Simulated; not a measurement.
# S6Ag2Br2K4, a composed functional: a self-consistent calculation at fixed positions

Program: an electronic-structure code (development build), plane waves with its own PAW datasets. The cell is a known structure type with other elements put in, at an estimated volume. It was generated, and needn't be a real material.

## Input

Lengths are in Å, energies in eV and positions fractional. Keys for the starting density, mixing and convergence are left out.

```yaml
crystal:
  lattice:
    - [8.01211, 0.0, 0.0]
    - [0.0, 4.126262, 0.0]
    - [-2.547706, 0.0, 10.87929]
  atoms:
    - { symbol: S, position: [0.04252, 0.25, 0.14656] }
    - { symbol: S, position: [0.95748, 0.75, 0.85344] }
    - { symbol: Ag, position: [0.05921, 0.25, 0.40581] }
    - { symbol: Ag, position: [0.94079, 0.75, 0.59419] }
    - { symbol: S, position: [0.6827, 0.25, 0.58521] }
    - { symbol: S, position: [0.3173, 0.75, 0.41479] }
    - { symbol: S, position: [0.1993, 0.25, 0.66085] }
    - { symbol: S, position: [0.8007, 0.75, 0.33915] }
    - { symbol: Br, position: [0.59583, 0.25, 0.8966] }
    - { symbol: Br, position: [0.40417, 0.75, 0.1034] }
    - { symbol: K, position: [0.53801, 0.25, 0.34548] }
    - { symbol: K, position: [0.46199, 0.75, 0.65452] }
    - { symbol: K, position: [0.18535, 0.25, 0.9271] }
    - { symbol: K, position: [0.81465, 0.75, 0.0729] }
kpoints:
  mp_grid: { grid: [3, 4, 2], shift: [0.5, 0.0, 0.0] }
magnetization:
  spin_polarized: false
scf:
  occupations: { method: fermi_dirac }
  lower_state_search: "off"
hamiltonian:
  pseudopotentials: { kind: paw }
  xc: { exchange: r2scan, correlation: pbe }
basis:
  ecutwfc: 500
```

## Result

- Free energy: -32397.6553 eV per cell, -2314.1182 eV per atom (its zero depends on the PAW datasets)
- Energy extrapolated to zero smearing: -32397.2528 eV per cell
- Valence electrons: 124
- k-points at the start of the run: 12
- Spin: not polarised

Electrons near each atom are the smooth valence density's integral over a sphere (radii in Å: S 1.32, Ag 1.40, Br 1.40, K 1.40). The spheres may overlap, only waves up to 11 Å⁻¹ are summed, and the values aren't ionic charges.

| Atom | Electrons |
|---|---|
| S 1 | 5.02 |
| S 2 | 5.02 |
| Ag 3 | 17.72 |
| Ag 4 | 17.72 |
| S 5 | 5.05 |
| S 6 | 5.05 |
| S 7 | 5.07 |
| S 8 | 5.07 |
| Br 9 | 6.01 |
| Br 10 | 6.01 |
| K 11 | 7.96 |
| K 12 | 7.96 |
| K 13 | 7.96 |
| K 14 | 7.96 |

Long-wave Fourier components of the smooth valence density, as its integral over the cell times exp(-iG·r), in electrons:

| h k l | d, Å | Re | Im |
|---|---|---|---|
| 0 0 1 | 10.879 | -23.1 | 0.00 |
| 1 0 0 | 7.801 | 22.7 | 0.00 |
| 1 0 -1 | 7.160 | -12.2 | 0.00 |
| 1 0 1 | 5.749 | -12.9 | 0.00 |
| 0 0 2 | 5.440 | 16.8 | 0.00 |
| 1 0 -2 | 5.033 | 2.53 | 0.00 |
| 1 0 2 | 4.050 | 20.6 | 0.00 |
| 2 0 -1 | 3.970 | -14.7 | 0.00 |
| 2 0 0 | 3.901 | 22.5 | 0.00 |
| 0 1 1 | 3.858 | -11.7 | 0.00 |
| 0 1 -1 | 3.858 | 11.7 | 0.00 |
| 1 1 0 | 3.647 | -15.9 | 0.00 |
| 1 -1 0 | 3.647 | 15.9 | 0.00 |
| 0 0 3 | 3.626 | 17.2 | 0.00 |

This state isn't known to be the ground state.
